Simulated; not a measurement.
# GdSe, LDA: a self-consistent calculation at fixed positions

Program: an electronic-structure code (development build), plane waves with its own PAW datasets. The cell is a crystal's, with a point defect. It was generated, and needn't be a real material.

## Input

Lengths are in Å, energies in eV and positions fractional. Keys for the starting density, mixing and convergence are left out.

```yaml
crystal:
  lattice:
    - [0.044097, 3.052569, 2.99286]
    - [3.154738, 0.033155, 3.003801]
    - [3.134089, 3.042862, 0.053804]
  atoms:
    - { symbol: Gd, position: [9.1e-05, 0.00416, 0.98922] }
    - { symbol: Se, position: [0.25423, 0.219174, 0.243735] }
kpoints:
  mp_grid: { grid: [5, 5, 5], shift: [0.5, 0.0, 0.5] }
magnetization:
  spin_polarized: false
scf:
  occupations: { method: fermi_dirac }
  lower_state_search: "off"
hamiltonian:
  pseudopotentials: { kind: paw }
  xc: lda
basis:
  ecutwfc: 420
```

## Result

- Free energy: -14506.2942 eV per cell, -7253.1471 eV per atom (its zero depends on the PAW datasets)
- Energy extrapolated to zero smearing: -14505.8571 eV per cell
- Valence electrons: 34
- k-points at the start of the run: 63
- Spin: not polarised

Electrons near each atom are the smooth valence density's integral over a sphere (radii in Å: Gd 1.40, Se 1.40). The spheres may overlap, only waves up to 11 Å⁻¹ are summed, and the values aren't ionic charges.

| Atom | Electrons |
|---|---|
| Gd 1 | 16.12 |
| Se 2 | 15.39 |

Long-wave Fourier components of the smooth valence density, as its integral over the cell times exp(-iG·r), in electrons:

| h k l | d, Å | Re | Im |
|---|---|---|---|
| 1 1 1 | 3.561 | 9.52 | 12.4 |
| 0 1 0 | 3.509 | 14.2 | -12.1 |
| 1 0 0 | 3.493 | 11.5 | -12.0 |
| 0 0 1 | 3.477 | 12.3 | -11.2 |
| 0 1 1 | 3.122 | 0.00 | -2.14 |
| 1 0 1 | 3.031 | -0.36 | 0.58 |
| 1 1 0 | 2.971 | -0.21 | -2.09 |
| 1 1 2 | 2.183 | 15.7 | 2.87 |
| 1 2 1 | 2.175 | 15.3 | 3.40 |
| 1 -1 0 | 2.167 | 15.7 | -1.65 |
| 2 1 1 | 2.137 | 15.5 | 1.77 |
| 1 0 -1 | 2.130 | 15.6 | -1.04 |
| 0 1 -1 | 2.107 | 15.3 | 0.59 |
| 1 2 2 | 1.886 | 9.11 | -6.08 |

This state isn't known to be the ground state.
